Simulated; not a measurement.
# O2HgCs2, r2SCAN: a self-consistent calculation at fixed positions

Program: an electronic-structure code (development build), plane waves with its own PAW datasets. The cell is strained, with displaced atoms. It was generated, and needn't be a real material.

## Input

Lengths are in Å, energies in eV and positions fractional. Keys for the starting density, mixing and convergence are left out.

```yaml
crystal:
  lattice:
    - [-0.012616, 4.392886, -0.004661]
    - [4.420979, -0.012616, 0.017423]
    - [2.175124, 2.197908, -7.348592]
  atoms:
    - { symbol: O, position: [0.162382, 0.099998, 0.715586] }
    - { symbol: O, position: [0.854299, 0.876862, 0.263137] }
    - { symbol: Hg, position: [0.989763, 0.959704, 0.000195] }
    - { symbol: Cs, position: [0.364078, 0.3451, 0.293486] }
    - { symbol: Cs, position: [0.716506, 0.656215, 0.694521] }
kpoints:
  mp_grid: { grid: [4, 4, 3], shift: [0.5, 0.0, 0.5] }
magnetization:
  spin_polarized: false
scf:
  occupations: { method: methfessel_paxton, width: 0.0302 }
  lower_state_search: "off"
hamiltonian:
  pseudopotentials: { kind: paw }
  xc: r2scan
basis:
  ecutwfc: 500
```

## Result

- Free energy: -26337.0363 eV per cell, -5267.4073 eV per atom (its zero depends on the PAW datasets)
- Energy extrapolated to zero smearing: -26337.0363 eV per cell
- Valence electrons: 50
- k-points at the start of the run: 24
- Spin: not polarised

Electrons near each atom are the smooth valence density's integral over a sphere (radii in Å: O 0.95, Hg 1.40, Cs 1.40). The spheres may overlap, only waves up to 11 Å⁻¹ are summed, and the values aren't ionic charges.

| Atom | Electrons |
|---|---|
| O 1 | 5.53 |
| O 2 | 5.60 |
| Hg 3 | 18.81 |
| Cs 4 | 6.69 |
| Cs 5 | 6.70 |

Long-wave Fourier components of the smooth valence density, as the integral over the cell of the density times exp(-iG·r), in electrons:

| h k l | d, Å | Re | Im |
|---|---|---|---|
| 0 0 1 | 7.355 | 12.0 | -0.26 |
| 0 1 0 | 4.243 | 17.6 | 4.51 |
| 0 1 1 | 4.225 | 14.5 | 4.45 |
| 1 0 1 | 4.212 | 16.4 | 2.60 |
| 1 0 0 | 4.207 | 17.2 | 1.77 |
| 0 0 2 | 3.677 | -2.44 | -1.88 |
| 0 1 -1 | 3.296 | 12.5 | 3.05 |
| 1 0 2 | 3.275 | 11.9 | -0.84 |
| 0 1 2 | 3.271 | 10.8 | 2.00 |
| 1 0 -1 | 3.268 | 11.3 | -0.07 |
| 1 -1 0 | 3.125 | 27.8 | -5.12 |
| 1 1 1 | 3.107 | 27.5 | 3.45 |
| 1 -1 1 | 2.884 | 11.9 | -2.13 |
| 1 -1 -1 | 2.869 | 6.06 | -0.90 |

This state isn't known to be the ground state.
